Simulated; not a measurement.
# O2Na2H2, r2SCAN: a self-consistent calculation at fixed positions

Program: an electronic-structure code (development build), plane waves with its own PAW datasets. The cell matches entry 8104275 of the Crystallography Open Database, at 0.995 times its volume per atom.

## Input

Lengths are in Å, energies in eV and positions fractional. Keys for the starting density, mixing and convergence are left out.

```yaml
crystal:
  lattice:
    - [3.42772532, 0.0, 0.0]
    - [0.0, 3.42173628, 0.0]
    - [-2.05468876, 0.0, 5.69775987]
  atoms:
    - { symbol: O, position: [0.164, 0.25, 0.227] }
    - { symbol: O, position: [0.836, 0.75, 0.773] }
    - { symbol: Na, position: [0.32, 0.25, 0.829] }
    - { symbol: Na, position: [0.68, 0.75, 0.171] }
    - { symbol: H, position: [0.054, 0.25, 0.386] }
    - { symbol: H, position: [0.946, 0.75, 0.614] }
kpoints:
  mp_grid: { grid: [6, 5, 3], shift: [0.5, 0.5, 0.5] }
magnetization:
  spin_polarized: false
scf:
  occupations: { method: fermi_dirac }
  lower_state_search: "off"
hamiltonian:
  pseudopotentials: { kind: paw }
  xc: r2scan
basis:
  ecutwfc: 500
```

## Result

- Free energy: -4147.3616 eV per cell, -691.2269 eV per atom (its zero depends on the PAW datasets)
- Energy extrapolated to zero smearing: -4147.3616 eV per cell
- Valence electrons: 32
- k-points at the start of the run: 27
- Spin: not polarised

Electrons near each atom are the smooth valence density's integral over a sphere (radii in Å: O 0.95, Na 1.40, H 0.66). The spheres may overlap, only waves up to 11 Å⁻¹ are summed, and the values aren't ionic charges.

| Atom | Electrons |
|---|---|
| O 1 | 5.65 |
| O 2 | 5.65 |
| Na 3 | 8.36 |
| Na 4 | 8.36 |
| H 5 | 0.74 |
| H 6 | 0.74 |

Long-wave Fourier components of the smooth valence density, as its integral over the cell times exp(-iG·r), in electrons:

| h k l | d, Å | Re | Im |
|---|---|---|---|
| 0 0 1 | 5.698 | 8.07 | 0.00 |
| 1 0 -1 | 3.332 | -5.21 | 0.00 |
| 1 0 0 | 3.224 | 0.13 | 0.00 |
| 0 1 1 | 2.933 | 2.10 | 0.00 |
| 0 1 -1 | 2.933 | -2.10 | 0.00 |
| 0 0 2 | 2.849 | -15.6 | 0.00 |
| 1 0 -2 | 2.621 | -8.96 | 0.00 |
| 1 0 1 | 2.470 | 0.64 | 0.00 |
| 1 1 -1 | 2.387 | 2.95 | 0.00 |
| 1 -1 -1 | 2.387 | -2.95 | 0.00 |
| 1 1 0 | 2.347 | -17.1 | 0.00 |
| 1 -1 0 | 2.347 | 17.1 | 0.00 |
| 0 1 2 | 2.189 | 8.40 | 0.00 |
| 0 1 -2 | 2.189 | -8.40 | 0.00 |

This state isn't known to be the ground state.
